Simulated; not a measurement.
# Mo2S4, a composed functional: a self-consistent calculation at fixed positions

Program: an electronic-structure code (development build), plane waves with its own PAW datasets. The cell is a known structure type with other elements put in, at an estimated volume. It was generated, and needn't be a real material.

## Input

Lengths are in Å, energies in eV and positions fractional. Keys for the starting density, mixing and convergence are left out.

```yaml
crystal:
  lattice:
    - [3.21542798, 0.0, 0.0]
    - [-1.60771448, 2.78464305, 0.0]
    - [0.0, 0.0, 11.71454707]
  atoms:
    - { symbol: Mo, position: [0.0, 0.0, 0.25] }
    - { symbol: Mo, position: [0.0, 0.0, 0.75] }
    - { symbol: S, position: [0.3333, 0.6667, 0.384] }
    - { symbol: S, position: [0.6666, 0.3333, 0.884] }
    - { symbol: S, position: [0.3333, 0.6667, 0.116] }
    - { symbol: S, position: [0.6667, 0.3334, 0.616] }
kpoints:
  mp_grid: { grid: [6, 6, 2], shift: [0.0, 0.0, 0.5] }
magnetization:
  spin_polarized: false
scf:
  occupations: { method: fermi_dirac }
  lower_state_search: "off"
hamiltonian:
  pseudopotentials: { kind: paw }
  xc: { exchange: r2scan, correlation: pbesol }
basis:
  ecutwfc: 500
```

## Result

- Free energy: -13589.6885 eV per cell, -2264.9481 eV per atom (its zero depends on the PAW datasets)
- Energy extrapolated to zero smearing: -13589.6870 eV per cell
- Valence electrons: 52
- k-points at the start of the run: 21
- Spin: not polarised

Electrons near each atom are the smooth valence density's integral over a sphere (radii in Å: Mo 1.40, S 1.32). The spheres may overlap, only waves up to 11 Å⁻¹ are summed, and the values aren't ionic charges.

| Atom | Electrons |
|---|---|
| Mo 1 | 12.79 |
| Mo 2 | 12.79 |
| S 3 | 5.49 |
| S 4 | 5.49 |
| S 5 | 5.49 |
| S 6 | 5.49 |

Long-wave Fourier components of the smooth valence density, as its integral over the cell times exp(-iG·r), in electrons:

| h k l | d, Å | Re | Im |
|---|---|---|---|
| 0 0 2 | 5.857 | -21.1 | 0.00 |
| 0 0 4 | 2.929 | 5.19 | 0.00 |
| 1 -1 0 | 2.785 | 9.59 | 0.00 |
| 0 1 0 | 2.785 | 9.59 | 0.00 |
| 1 0 0 | 2.785 | 9.59 | 0.00 |
| 1 -1 1 | 2.709 | 5.02 | 0.00 |
| 1 -1 -1 | 2.709 | -5.02 | 0.00 |
| 0 1 1 | 2.709 | 5.02 | 0.00 |
| 0 1 -1 | 2.709 | -5.02 | 0.00 |
| 1 0 1 | 2.709 | -5.02 | 0.00 |
| 1 0 -1 | 2.709 | 5.02 | 0.00 |
| 1 -1 2 | 2.515 | -12.8 | 0.00 |
| 1 -1 -2 | 2.515 | -12.8 | 0.00 |
| 0 1 2 | 2.515 | -12.8 | 0.00 |

This state isn't known to be the ground state.
